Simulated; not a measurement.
# KNbO3, a composed functional: a self-consistent calculation at fixed positions

Program: an electronic-structure code (development build), plane waves with its own PAW datasets. The cell is strained, with displaced atoms. It was generated, and needn't be a real material.

## Input

Lengths are in Å, energies in eV and positions fractional. Keys for the starting density, mixing and convergence are left out.

```yaml
crystal:
  lattice:
    - [4.012952, -0.07494, -0.097059]
    - [-0.073875, 3.991281, 0.118365]
    - [-0.1034, 0.119343, 3.947866]
  atoms:
    - { symbol: K, position: [0.851075, 0.005202, 0.886853] }
    - { symbol: Nb, position: [0.384019, 0.514861, 0.400101], spin: 1.0 }
    - { symbol: O, position: [0.363604, 0.995552, 0.390903] }
    - { symbol: O, position: [0.389484, 0.471031, 0.911542] }
    - { symbol: O, position: [0.876783, 0.510842, 0.408899] }
kpoints:
  mp_grid: { grid: [3, 3, 3], shift: [0, 0, 0] }
magnetization:
  spin_polarized: true
scf:
  occupations: { method: fermi_dirac }
hamiltonian:
  pseudopotentials: { kind: paw }
  xc:
    exchange: hjs_pbesol
    correlation: pbesol
    exx: { coeff: 0.348, omega: 0.243 }
basis:
  ecutwfc: 420
```

## Result

The hybrid ran on the mesh above. Its free energy and density were then corrected to a 5×5×5 mesh, by adding the change that a PBEsol run showed between the two meshes.

- Free energy: -7741.5490 eV per cell, -1548.3098 eV per atom (its zero depends on the PAW datasets)
- Valence electrons: 40
- k-points at the start of the run: 14
- Spin: collinear, with every site's spin moment under 0.01 μB

Electrons near each atom are the smooth valence density's integral over a sphere (radii in Å: K 1.40, Nb 1.40, O 0.95). The spheres may overlap, only waves up to 11 Å⁻¹ are summed, and the values aren't ionic charges.

| Atom | Electrons |
|---|---|
| K 1 | 7.94 |
| Nb 2 | 11.87 |
| O 3 | 5.80 |
| O 4 | 5.81 |
| O 5 | 5.79 |

Long-wave Fourier components of the smooth valence density, as the integral over the cell of the density times exp(-iG·r), in electrons:

| h k l | d, Å | Re | Im |
|---|---|---|---|
| 1 0 0 | 4.007 | -6.21 | -4.13 |
| 0 1 0 | 3.984 | -7.16 | 0.15 |
| 0 0 1 | 3.939 | -5.95 | -4.16 |
| 0 1 1 | 2.887 | 6.40 | 2.46 |
| 1 0 -1 | 2.880 | 6.55 | 0.95 |
| 1 -1 0 | 2.876 | 4.88 | 4.16 |
| 1 1 0 | 2.777 | 4.49 | 4.38 |
| 1 0 1 | 2.743 | -1.26 | 6.42 |
| 0 1 -1 | 2.723 | 3.84 | -5.38 |
| 1 -1 -1 | 2.413 | 10.2 | 1.44 |
| 1 1 1 | 2.277 | -0.04 | 9.84 |
| 1 1 -1 | 2.262 | 9.38 | 2.98 |
| 1 -1 1 | 2.242 | 1.53 | 9.16 |
| 2 0 0 | 2.004 | -0.27 | 15.6 |

This state isn't known to be the ground state.
